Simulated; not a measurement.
# SnS2, a composed functional: a self-consistent calculation at fixed positions

Program: an electronic-structure code (development build), plane waves with its own PAW datasets. The cell matches entry 7038078 of the Crystallography Open Database, at 0.981 times its volume per atom.

## Input

Lengths are in Å, energies in eV and positions fractional. Keys for the starting density, mixing and convergence are left out.

```yaml
crystal:
  lattice:
    - [3.51578817, 0.0, 0.0]
    - [-1.75789409, 3.04476118, 0.0]
    - [0.0, 0.0, 5.14134842]
  atoms:
    - { symbol: Sn, position: [0.0, 0.0, 0.0] }
    - { symbol: S, position: [0.6667, 0.3333, 0.2775] }
    - { symbol: S, position: [0.3333, 0.6667, 0.7225] }
kpoints:
  mp_grid: { grid: [6, 6, 4], shift: [0.0, 0.0, 0.0] }
magnetization:
  spin_polarized: false
scf:
  occupations: { method: methfessel_paxton, width: 0.2489 }
  lower_state_search: "off"
hamiltonian:
  pseudopotentials: { kind: paw }
  xc: { exchange: r2scan, correlation: pbesol }
basis:
  ecutwfc: 500
```

## Result

- Free energy: -7866.0713 eV per cell, -2622.0238 eV per atom (its zero depends on the PAW datasets)
- Energy extrapolated to zero smearing: -7866.0713 eV per cell
- Valence electrons: 26
- k-points at the start of the run: 47
- Spin: not polarised

Electrons near each atom are the smooth valence density's integral over a sphere (radii in Å: Sn 1.40, S 1.32). The spheres may overlap, only waves up to 11 Å⁻¹ are summed, and the values aren't ionic charges.

| Atom | Electrons |
|---|---|
| Sn 1 | 12.44 |
| S 2 | 5.53 |
| S 3 | 5.53 |

Long-wave Fourier components of the smooth valence density, as its integral over the cell times exp(-iG·r), in electrons:

| h k l | d, Å | Re | Im |
|---|---|---|---|
| 0 0 1 | 5.141 | 9.60 | 0.00 |
| 1 -1 0 | 3.045 | 5.46 | 0.00 |
| 0 1 0 | 3.045 | 5.46 | 0.00 |
| 1 0 0 | 3.045 | 5.46 | 0.00 |
| 1 -1 1 | 2.620 | 3.96 | 0.00 |
| 1 -1 -1 | 2.620 | 11.0 | 0.00 |
| 0 1 1 | 2.620 | 3.95 | 0.00 |
| 0 1 -1 | 2.620 | 11.0 | 0.00 |
| 1 0 1 | 2.620 | 11.0 | 0.00 |
| 1 0 -1 | 2.620 | 3.95 | 0.00 |
| 0 0 2 | 2.571 | 3.38 | 0.00 |
| 1 -1 2 | 1.964 | 6.14 | 0.00 |
| 1 -1 -2 | 1.964 | 5.55 | 0.00 |
| 1 0 2 | 1.964 | 5.55 | 0.00 |

This state isn't known to be the ground state.
